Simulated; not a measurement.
# CaAuSn, r2SCAN: a self-consistent calculation at fixed positions

Program: an electronic-structure code (development build), plane waves with its own PAW datasets. The cell is a known structure type with other elements put in, at an estimated volume. It was generated, and needn't be a real material.

## Input

Lengths are in Å, energies in eV and positions fractional. Keys for the starting density, mixing and convergence are left out.

```yaml
crystal:
  lattice:
    - [0.0, 3.37877, 3.37877]
    - [3.37877, 0.0, 3.37877]
    - [3.37877, 3.37877, 0.0]
  atoms:
    - { symbol: Ca, position: [0.0, 0.0, 0.0] }
    - { symbol: Au, position: [0.25, 0.25, 0.25] }
    - { symbol: Sn, position: [0.5, 0.5, 0.5] }
kpoints:
  mp_grid: { grid: [5, 5, 5], shift: [0.0, 0.0, 0.0] }
magnetization:
  spin_polarized: false
scf:
  occupations: { method: fermi_dirac }
  lower_state_search: "off"
hamiltonian:
  pseudopotentials: { kind: paw }
  xc: r2scan
basis:
  ecutwfc: 500
```

## Result

- Free energy: -21026.0299 eV per cell, -7008.6766 eV per atom (its zero depends on the PAW datasets)
- Energy extrapolated to zero smearing: -21026.0055 eV per cell
- Valence electrons: 43
- k-points at the start of the run: 10
- Spin: not polarised

Electrons near each atom are the smooth valence density's integral over a sphere (radii in Å: Ca 1.40, Au 1.40, Sn 1.40). The spheres may overlap, only waves up to 11 Å⁻¹ are summed, and the values aren't ionic charges.

| Atom | Electrons |
|---|---|
| Ca 1 | 8.49 |
| Au 2 | 17.96 |
| Sn 3 | 12.24 |

Long-wave Fourier components of the smooth valence density, as the integral over the cell of the density times exp(-iG·r), in electrons:

| h k l | d, Å | Re | Im |
|---|---|---|---|
| 0 0 1 | 3.901 | -3.14 | -14.2 |
| 0 1 0 | 3.901 | -3.14 | -14.2 |
| 1 0 0 | 3.901 | -3.14 | -14.2 |
| 1 1 1 | 3.901 | -3.14 | 14.2 |
| 0 1 1 | 3.379 | 2.17 | 0.00 |
| 1 0 1 | 3.379 | 2.17 | 0.00 |
| 1 1 0 | 3.379 | 2.17 | 0.00 |
| 0 1 -1 | 2.389 | 20.1 | 0.00 |
| 1 0 -1 | 2.389 | 20.1 | 0.00 |
| 1 1 2 | 2.389 | 20.1 | 0.00 |
| 1 2 1 | 2.389 | 20.1 | 0.00 |
| 1 -1 0 | 2.389 | 20.1 | 0.00 |
| 2 1 1 | 2.389 | 20.1 | 0.00 |
| 1 2 2 | 2.038 | -1.63 | -7.17 |

This state isn't known to be the ground state.
